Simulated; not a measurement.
# Ga2S, PBE: a self-consistent calculation at fixed positions

Program: an electronic-structure code (development build), plane waves with its own PAW datasets. The cell is a known structure type with other elements put in, at an estimated volume. It was generated, and needn't be a real material.

## Input

Lengths are in Å, energies in eV and positions fractional. Keys for the starting density, mixing and convergence are left out.

```yaml
crystal:
  lattice:
    - [4.037385, 0.0, 0.0]
    - [-2.018693, 3.496479, 0.0]
    - [0.0, 0.0, 3.9359]
  atoms:
    - { symbol: Ga, position: [0.3333, 0.6667, 0.5] }
    - { symbol: Ga, position: [0.6666, 0.3333, 0.5] }
    - { symbol: S, position: [0.0, 0.0, 0.0] }
kpoints:
  mp_grid: { grid: [5, 5, 5], shift: [0.0, 0.0, 0.5] }
magnetization:
  spin_polarized: false
scf:
  occupations: { method: fermi_dirac, width: 0.0196 }
  lower_state_search: "off"
hamiltonian:
  pseudopotentials: { kind: paw }
  xc: pbe
basis:
  ecutwfc: 420
```

## Result

- Free energy: -8467.3996 eV per cell, -2822.4665 eV per atom (its zero depends on the PAW datasets)
- Energy extrapolated to zero smearing: -8467.3995 eV per cell
- Valence electrons: 32
- k-points at the start of the run: 27
- Spin: not polarised

Electrons near each atom are the smooth valence density's integral over a sphere (radii in Å: Ga 1.40, S 1.32). The spheres may overlap, only waves up to 11 Å⁻¹ are summed, and the values aren't ionic charges.

| Atom | Electrons |
|---|---|
| Ga 1 | 12.08 |
| Ga 2 | 12.08 |
| S 3 | 5.14 |

Long-wave Fourier components of the smooth valence density, as its integral over the cell times exp(-iG·r), in electrons:

| h k l | d, Å | Re | Im |
|---|---|---|---|
| 0 0 1 | 3.936 | -16.8 | 0.00 |
| 0 1 0 | 3.497 | -6.45 | 0.00 |
| 1 -1 0 | 3.497 | -6.45 | 0.00 |
| 1 0 0 | 3.497 | -6.45 | 0.00 |
| 0 1 1 | 2.614 | 10.3 | 0.00 |
| 0 1 -1 | 2.614 | 10.3 | 0.00 |
| 1 0 1 | 2.614 | 10.3 | 0.00 |
| 1 0 -1 | 2.614 | 10.3 | 0.00 |
| 1 -1 1 | 2.614 | 10.3 | 0.00 |
| 1 -1 -1 | 2.614 | 10.3 | 0.00 |
| 1 1 0 | 2.019 | 14.6 | 0.00 |
| 1 -2 0 | 2.019 | 14.6 | 0.00 |
| 2 -1 0 | 2.019 | 14.6 | 0.01 |
| 0 0 2 | 1.968 | 14.6 | 0.00 |

This state isn't known to be the ground state.
